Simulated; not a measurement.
# Tb2Ni2Mg3, r2SCAN: a self-consistent calculation at fixed positions

Program: an electronic-structure code (development build), plane waves with its own PAW datasets. The cell is strained, with displaced atoms. It was generated, and needn't be a real material.

## Input

Lengths are in Å, energies in eV and positions fractional. Keys for the starting density, mixing and convergence are left out.

```yaml
crystal:
  lattice:
    - [3.907136, 0.003158, -0.000924]
    - [1.945153, -10.39813, -0.04073]
    - [0.00085, -0.013895, -3.567227]
  atoms:
    - { symbol: Tb, position: [0.14416, 0.66116, 0.013496] }
    - { symbol: Tb, position: [0.862559, 0.346392, 0.007788] }
    - { symbol: Ni, position: [0.286466, 0.421267, 0.550778] }
    - { symbol: Ni, position: [0.711186, 0.579904, 0.477978] }
    - { symbol: Mg, position: [0.431746, 0.156107, 0.498404] }
    - { symbol: Mg, position: [0.586619, 0.832659, 0.510218] }
    - { symbol: Mg, position: [0.011662, 0.995892, 0.98988] }
kpoints:
  mp_grid: { grid: [5, 2, 5], shift: [0.5, 0.5, 0.0] }
magnetization:
  spin_polarized: false
scf:
  occupations: { method: fermi_dirac }
  lower_state_search: standard
hamiltonian:
  pseudopotentials: { kind: paw }
  xc: r2scan
basis:
  ecutwfc: 500
```

## Result

- Free energy: -37373.5802 eV per cell, -5339.0829 eV per atom (its zero depends on the PAW datasets)
- Energy extrapolated to zero smearing: -37373.4561 eV per cell
- Valence electrons: 104
- k-points at the start of the run: 25
- Spin: not polarised

Electrons near each atom are the smooth valence density's integral over a sphere (radii in Å: Tb 1.40, Ni 1.38, Mg 1.40). The spheres may overlap, only waves up to 11 Å⁻¹ are summed, and the values aren't ionic charges.

| Atom | Electrons |
|---|---|
| Tb 1 | 16.92 |
| Tb 2 | 16.92 |
| Ni 3 | 17.73 |
| Ni 4 | 17.74 |
| Mg 5 | 8.93 |
| Mg 6 | 9.00 |
| Mg 7 | 8.83 |

Long-wave Fourier components of the smooth valence density, as its integral over the cell times exp(-iG·r), in electrons:

| h k l | d, Å | Re | Im |
|---|---|---|---|
| 0 1 0 | 10.399 | -31.0 | 1.19 |
| 0 2 0 | 5.200 | 6.24 | 0.36 |
| 1 0 0 | 3.841 | 4.16 | -0.19 |
| 1 1 0 | 3.839 | -5.47 | -0.46 |
| 0 0 1 | 3.567 | -10.2 | 1.75 |
| 0 3 0 | 3.466 | 15.6 | -2.78 |
| 1 -1 0 | 3.406 | 0.69 | -0.49 |
| 1 2 0 | 3.401 | 2.86 | 1.49 |
| 0 1 1 | 3.382 | 13.4 | -0.80 |
| 0 1 -1 | 3.366 | 7.32 | 0.50 |
| 0 2 1 | 2.952 | -15.9 | 4.03 |
| 0 2 -1 | 2.931 | -3.90 | -0.34 |
| 1 -2 0 | 2.850 | 3.17 | -2.40 |
| 1 3 0 | 2.846 | 9.93 | -0.88 |

This state isn't known to be the ground state.
